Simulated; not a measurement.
# PNbRh, PBE with spin-orbit coupling: a self-consistent calculation at fixed positions

Program: an electronic-structure code (development build), plane waves with its own PAW datasets. The cell is a known structure type with other elements put in, at an estimated volume. It was generated, and needn't be a real material.

## Input

Lengths are in Å, energies in eV and positions fractional. Keys for the starting density, mixing and convergence are left out.

```yaml
crystal:
  lattice:
    - [0.0, 2.898793, 2.898793]
    - [2.898793, 0.0, 2.898793]
    - [2.898793, 2.898793, 0.0]
  atoms:
    - { symbol: P, position: [0.25, 0.25, 0.25] }
    - { symbol: Nb, position: [0.0, 0.0, 0.0] }
    - { symbol: Rh, position: [0.5, 0.5, 0.5] }
kpoints:
  mp_grid: { grid: [5, 5, 5], shift: [0.0, 0.0, 0.0] }
magnetization:
  noncollinear: true
  spin_orbit: true
scf:
  occupations: { method: fermi_dirac }
hamiltonian:
  pseudopotentials: { kind: paw_fr }
  xc: pbe
basis:
  ecutwfc: 420
```

## Result

- Free energy: -11715.2213 eV per cell, -3905.0738 eV per atom (its zero depends on the PAW datasets)
- Energy extrapolated to zero smearing: -11715.1440 eV per cell
- Valence electrons: 35
- k-points at the start of the run: 10
- Spin: spinor wavefunctions, with every site's spin moment under 0.01 μB

Electrons near each atom are the smooth valence density's integral over a sphere (radii in Å: P 1.39, Nb 1.40, Rh 1.40). The spheres may overlap, only waves up to 11 Å⁻¹ are summed, and the values aren't ionic charges.

| Atom | Electrons |
|---|---|
| P 1 | 5.21 |
| Nb 2 | 11.47 |
| Rh 3 | 16.44 |

Long-wave Fourier components of the smooth valence density, as the integral over the cell of the density times exp(-iG·r), in electrons:

| h k l | d, Å | Re | Im |
|---|---|---|---|
| 0 0 1 | 3.347 | -4.08 | -2.19 |
| 0 1 0 | 3.347 | -4.08 | -2.19 |
| 1 0 0 | 3.347 | -4.08 | -2.19 |
| 1 1 1 | 3.347 | -4.08 | 2.19 |
| 0 1 1 | 2.899 | 15.2 | 0.00 |
| 1 0 1 | 2.899 | 15.2 | 0.00 |
| 1 1 0 | 2.899 | 15.2 | 0.00 |
| 0 1 -1 | 2.050 | 11.2 | 0.00 |
| 1 0 -1 | 2.050 | 11.2 | 0.00 |
| 1 1 2 | 2.050 | 11.2 | 0.00 |
| 1 2 1 | 2.050 | 11.2 | 0.00 |
| 1 -1 0 | 2.050 | 11.2 | 0.00 |
| 2 1 1 | 2.050 | 11.2 | 0.00 |
| 0 1 2 | 1.748 | -2.48 | -0.08 |

This state isn't known to be the ground state.
